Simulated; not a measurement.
# Ni2Y2In3Sb, PBE: a self-consistent calculation at fixed positions

Program: an electronic-structure code (development build), plane waves with its own PAW datasets. The cell is a crystal's, with a point defect. It was generated, and needn't be a real material.

## Input

Lengths are in Å, energies in eV and positions fractional. Keys for the starting density, mixing and convergence are left out.

```yaml
crystal:
  lattice:
    - [4.325852, -0.036329, -0.039531]
    - [2.206789, -5.125869, 0.019294]
    - [0.066874, 0.054729, -7.339177]
  atoms:
    - { symbol: Ni, position: [0.833949, 0.468282, 0.758442] }
    - { symbol: Ni, position: [0.231507, 0.599276, 0.231719] }
    - { symbol: "Y", position: [0.02922, 0.872883, 0.73143] }
    - { symbol: "Y", position: [0.010231, 0.092037, 0.225652] }
    - { symbol: In, position: [0.318422, 0.30411, 0.892936] }
    - { symbol: Sb, position: [0.609365, 0.667819, 0.447218] }
    - { symbol: In, position: [0.629368, 0.727877, 0.050436] }
    - { symbol: In, position: [0.425249, 0.306245, 0.527762] }
kpoints:
  mp_grid: { grid: [5, 4, 3], shift: [0.5, 0.0, 0.5] }
magnetization:
  spin_polarized: false
scf:
  occupations: { method: fermi_dirac }
  lower_state_search: "off"
hamiltonian:
  pseudopotentials: { kind: paw }
  xc: pbe
basis:
  ecutwfc: 420
```

## Result

- Free energy: -42655.4255 eV per cell, -5331.9282 eV per atom (its zero depends on the PAW datasets)
- Energy extrapolated to zero smearing: -42655.3554 eV per cell
- Valence electrons: 112
- k-points at the start of the run: 31
- Spin: not polarised

Electrons near each atom are the smooth valence density's integral over a sphere (radii in Å: Ni 1.38, Y 1.40, In 1.40, Sb 1.40). The spheres may overlap, only waves up to 11 Å⁻¹ are summed, and the values aren't ionic charges.

| Atom | Electrons |
|---|---|
| Ni 1 | 18.02 |
| Ni 2 | 17.83 |
| Y 3 | 8.93 |
| Y 4 | 8.96 |
| In 5 | 11.81 |
| Sb 6 | 13.40 |
| In 7 | 11.73 |
| In 8 | 11.75 |

Long-wave Fourier components of the smooth valence density, as its integral over the cell times exp(-iG·r), in electrons:

| h k l | d, Å | Re | Im |
|---|---|---|---|
| 0 0 1 | 7.338 | -0.79 | 1.42 |
| 0 1 0 | 5.107 | -31.2 | 8.89 |
| 0 1 -1 | 4.222 | -13.6 | 5.45 |
| 0 1 1 | 4.162 | 19.1 | -2.69 |
| 1 1 0 | 4.007 | -1.78 | -3.46 |
| 1 0 0 | 3.958 | -3.83 | -2.74 |
| 0 0 2 | 3.669 | -16.1 | 1.49 |
| 1 1 1 | 3.534 | 2.21 | -14.6 |
| 1 0 1 | 3.517 | -9.60 | 3.17 |
| 1 1 -1 | 3.501 | -15.5 | 12.5 |
| 1 0 -1 | 3.451 | 24.0 | -9.71 |
| 0 1 -2 | 3.002 | 2.75 | 2.60 |
| 0 1 2 | 2.958 | 15.5 | -6.83 |
| 1 0 2 | 2.722 | -31.7 | 2.49 |

This state isn't known to be the ground state.
